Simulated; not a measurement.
# S8Y4Cu4, PBE: a self-consistent calculation at fixed positions

Program: an electronic-structure code (development build), plane waves with its own PAW datasets. The cell is a known structure type with other elements put in, then strained and with its atoms displaced. It was generated, and needn't be a real material.

## Input

Lengths are in Å, energies in eV and positions fractional. Keys for the starting density, mixing and convergence are left out.

```yaml
crystal:
  lattice:
    - [13.421435, 0.191723, 0.071472]
    - [0.056876, 4.002061, -0.026335]
    - [0.033504, -0.041615, 6.135268]
  atoms:
    - { symbol: S, position: [0.462159, 0.257312, 0.762191] }
    - { symbol: S, position: [0.037087, 0.75279, 0.25718] }
    - { symbol: S, position: [0.964007, 0.244445, 0.745377] }
    - { symbol: S, position: [0.53384, 0.751551, 0.254673] }
    - { symbol: "Y", position: [0.136031, 0.251391, 0.487568] }
    - { symbol: "Y", position: [0.364614, 0.750702, 0.003539] }
    - { symbol: "Y", position: [0.635172, 0.244969, 0.012128] }
    - { symbol: "Y", position: [0.86103, 0.743608, 0.503511] }
    - { symbol: Cu, position: [0.445836, 0.248304, 0.389403] }
    - { symbol: Cu, position: [0.051155, 0.754663, 0.893895] }
    - { symbol: Cu, position: [0.949008, 0.258897, 0.110699] }
    - { symbol: Cu, position: [0.556507, 0.741121, 0.615305] }
    - { symbol: S, position: [0.291006, 0.241557, 0.238468] }
    - { symbol: S, position: [0.212916, 0.743094, 0.734728] }
    - { symbol: S, position: [0.790665, 0.244962, 0.26421] }
    - { symbol: S, position: [0.70892, 0.733774, 0.778013] }
kpoints:
  mp_grid: { grid: [2, 5, 3], shift: [0.5, 0.0, 0.5] }
magnetization:
  spin_polarized: false
scf:
  occupations: { method: fermi_dirac }
  lower_state_search: "off"
hamiltonian:
  pseudopotentials: { kind: paw }
  xc: pbe
basis:
  ecutwfc: 420
```

## Result

- Free energy: -49133.8224 eV per cell, -3070.8639 eV per atom (its zero depends on the PAW datasets)
- Energy extrapolated to zero smearing: -49133.8223 eV per cell
- Valence electrons: 168
- k-points at the start of the run: 15
- Spin: not polarised

Electrons near each atom are the smooth valence density's integral over a sphere (radii in Å: S 1.32, Y 1.40, Cu 1.40). The spheres may overlap, only waves up to 11 Å⁻¹ are summed, and the values aren't ionic charges.

| Atom | Electrons |
|---|---|
| S 1 | 5.48 |
| S 2 | 5.51 |
| S 3 | 5.49 |
| S 4 | 5.52 |
| Y 5 | 8.87 |
| Y 6 | 8.90 |
| Y 7 | 8.88 |
| Y 8 | 8.86 |
| Cu 9 | 18.63 |
| Cu 10 | 18.62 |
| Cu 11 | 18.64 |
| Cu 12 | 18.62 |
| S 13 | 5.53 |
| S 14 | 5.44 |
| S 15 | 5.50 |
| S 16 | 5.50 |

Long-wave Fourier components of the smooth valence density, as its integral over the cell times exp(-iG·r), in electrons:

| h k l | d, Å | Re | Im |
|---|---|---|---|
| 1 0 0 | 13.417 | -0.05 | 0.13 |
| 2 0 0 | 6.708 | 51.1 | -0.12 |
| 0 0 1 | 6.135 | 0.84 | -1.39 |
| 1 0 1 | 5.603 | 26.3 | -0.39 |
| 1 0 -1 | 5.556 | 28.4 | 0.58 |
| 2 0 1 | 4.552 | 27.6 | -0.27 |
| 2 0 -1 | 4.502 | -24.7 | 0.14 |
| 3 0 0 | 4.472 | 2.13 | -0.08 |
| 0 1 0 | 4.001 | -1.44 | -0.04 |
| 1 1 0 | 3.864 | -0.58 | -1.14 |
| 1 -1 0 | 3.804 | 1.12 | -0.96 |
| 3 0 1 | 3.633 | 45.8 | -0.33 |
| 3 0 -1 | 3.595 | 49.3 | -0.59 |
| 2 1 0 | 3.480 | 25.9 | -0.69 |

This state isn't known to be the ground state.
